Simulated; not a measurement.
# Ag2EuSi2, a composed functional: a self-consistent calculation at fixed positions

Program: an electronic-structure code (development build), plane waves with its own PAW datasets. The cell is strained, with displaced atoms. It was generated, and needn't be a real material.

## Input

Lengths are in Å, energies in eV and positions fractional. Keys for the starting density, mixing and convergence are left out.

```yaml
crystal:
  lattice:
    - [-0.083441, 4.173699, -0.036021]
    - [4.122026, -0.083441, 0.054612]
    - [1.946345, 2.093243, -5.350672]
  atoms:
    - { symbol: Ag, position: [0.725845, 0.232449, 0.517864], spin: 0.0 }
    - { symbol: Ag, position: [0.279887, 0.767414, 0.481054], spin: 0.0 }
    - { symbol: Eu, position: [0.986338, 0.982143, 0.014738], spin: 7.0 }
    - { symbol: Si, position: [0.371466, 0.383338, 0.258883], spin: 0.0 }
    - { symbol: Si, position: [0.608333, 0.610665, 0.756682], spin: 0.0 }
kpoints:
  mp_grid: { grid: [3, 3, 2], shift: [0, 0, 0] }
magnetization:
  spin_polarized: true
scf:
  occupations: { method: fermi_dirac }
hamiltonian:
  pseudopotentials: { kind: paw }
  xc: { exchange: pbesol, correlation: pbesol, exx: { coeff: 0.222 } }
basis:
  ecutwfc: 420
```

## Result

The hybrid ran on the mesh above. Its free energy and density were then corrected to a 5×5×4 mesh, by adding the change that a PBEsol run showed between the two meshes.

- Free energy: -25026.2869 eV per cell, -5005.2574 eV per atom (its zero depends on the PAW datasets)
- Valence electrons: 63
- k-points at the start of the run: 10
- Spin: collinear
- Total spin moment of the cell: about 6.8 μB

Electrons near each atom are the smooth valence density's integral over a sphere (radii in Å: Ag 1.40, Eu 1.40, Si 1.40). The spheres may overlap, only waves up to 11 Å⁻¹ are summed, and the values aren't ionic charges. The spin moments are the program's own, from other spheres that don't overlap.

| Atom | Electrons | Spin moment, μB |
|---|---|---|
| Ag 1 | 18.48 | -0.02 |
| Ag 2 | 18.50 | -0.02 |
| Eu 3 | 14.87 | 6.80 |
| Si 4 | 3.58 | -0.03 |
| Si 5 | 3.47 | -0.03 |

Long-wave Fourier components of the smooth valence density, as the integral over the cell of the density times exp(-iG·r), in electrons:

| h k l | d, Å | Re | Im |
|---|---|---|---|
| 0 0 1 | 5.358 | -19.1 | -1.40 |
| 1 0 1 | 3.909 | 10.9 | -0.14 |
| 0 1 0 | 3.879 | 12.1 | 1.27 |
| 1 0 0 | 3.865 | 4.03 | 0.93 |
| 0 1 1 | 3.811 | 9.48 | 0.31 |
| 1 -1 0 | 2.991 | -13.4 | 0.31 |
| 1 1 1 | 2.874 | -13.0 | 1.39 |
| 1 0 2 | 2.736 | 11.5 | -0.94 |
| 0 1 -1 | 2.734 | 4.51 | 1.90 |
| 1 0 -1 | 2.691 | 16.2 | 1.53 |
| 0 0 2 | 2.679 | 29.5 | -1.31 |
| 0 1 2 | 2.664 | 6.93 | -0.74 |
| 1 -1 1 | 2.647 | 31.4 | -1.38 |
| 1 -1 -1 | 2.578 | 30.2 | 0.07 |

This state isn't known to be the ground state. The atoms' spin moments are those before the correction to the finer mesh.
